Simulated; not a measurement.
# K2Pd8Ga4, PBEsol: a self-consistent calculation at fixed positions

Program: an electronic-structure code (development build), plane waves with its own PAW datasets. The cell is a known structure type with other elements put in, at an estimated volume. It was generated, and needn't be a real material.

## Input

Lengths are in Å, energies in eV and positions fractional. Keys for the starting density, mixing and convergence are left out.

```yaml
crystal:
  lattice:
    - [-4.10526197, 4.10526197, 3.79482596]
    - [4.10526197, -4.10526197, 3.79482596]
    - [4.10526197, 4.10526197, -3.79482596]
  atoms:
    - { symbol: K, position: [0.5, 0.0, 0.5] }
    - { symbol: K, position: [0.0, 0.5, 0.5] }
    - { symbol: Pd, position: [0.2426, 0.2303, 0.3027] }
    - { symbol: Pd, position: [0.7697, 0.0724, 0.0123] }
    - { symbol: Pd, position: [0.9276, 0.9399, 0.6973] }
    - { symbol: Pd, position: [0.0601, 0.7574, 0.9877] }
    - { symbol: Pd, position: [0.7426, 0.4399, 0.0123] }
    - { symbol: Pd, position: [0.2697, 0.2574, 0.6973] }
    - { symbol: Pd, position: [0.4276, 0.7303, 0.9877] }
    - { symbol: Pd, position: [0.5601, 0.5724, 0.3027] }
    - { symbol: Ga, position: [0.606, 0.606, 0.712] }
    - { symbol: Ga, position: [0.394, 0.106, 0.0] }
    - { symbol: Ga, position: [0.894, 0.894, 0.288] }
    - { symbol: Ga, position: [0.106, 0.394, 0.0] }
kpoints:
  mp_grid: { grid: [3, 3, 3], shift: [0.5, 0.5, 0.5] }
magnetization:
  spin_polarized: false
scf:
  occupations: { method: fermi_dirac, width: 0.1175 }
  lower_state_search: "off"
hamiltonian:
  pseudopotentials: { kind: paw }
  xc: pbesol
basis:
  ecutwfc: 420
```

## Result

- Free energy: -73262.7024 eV per cell, -5233.0502 eV per atom (its zero depends on the PAW datasets)
- Energy extrapolated to zero smearing: -73262.4886 eV per cell
- Valence electrons: 214
- k-points at the start of the run: 6
- Spin: not polarised

Electrons near each atom are the smooth valence density's integral over a sphere (radii in Å: K 1.40, Pd 1.40, Ga 1.40). The spheres may overlap, only waves up to 11 Å⁻¹ are summed, and the values aren't ionic charges.

| Atom | Electrons |
|---|---|
| K 1 | 7.93 |
| K 2 | 7.93 |
| Pd 3 | 17.42 |
| Pd 4 | 17.42 |
| Pd 5 | 17.42 |
| Pd 6 | 17.42 |
| Pd 7 | 17.42 |
| Pd 8 | 17.42 |
| Pd 9 | 17.42 |
| Pd 10 | 17.42 |
| Ga 11 | 12.13 |
| Ga 12 | 12.13 |
| Ga 13 | 12.13 |
| Ga 14 | 12.13 |

Long-wave Fourier components of the smooth valence density, as its integral over the cell times exp(-iG·r), in electrons:

| h k l | d, Å | Re | Im |
|---|---|---|---|
| 0 0 1 | 5.806 | 45.6 | 0.00 |
| 1 -1 0 | 5.806 | 45.6 | 0.00 |
| 1 -1 1 | 4.105 | -34.0 | 0.00 |
| 1 -1 -1 | 4.105 | -34.0 | 0.00 |
| 1 1 -1 | 3.795 | 24.0 | 0.00 |
| 0 1 1 | 3.305 | -3.57 | 10.1 |
| 0 1 -2 | 3.305 | 3.57 | 10.1 |
| 1 0 1 | 3.305 | 3.57 | 10.1 |
| 1 0 -2 | 3.305 | -3.57 | 10.1 |
| 1 -2 0 | 3.305 | 3.57 | 10.1 |
| 1 -2 1 | 3.305 | -3.57 | 10.1 |
| 2 -1 0 | 3.305 | -3.57 | -10.1 |
| 2 -1 -1 | 3.305 | 3.57 | -10.1 |
| 0 2 -1 | 3.176 | -9.20 | 0.00 |

This state isn't known to be the ground state.
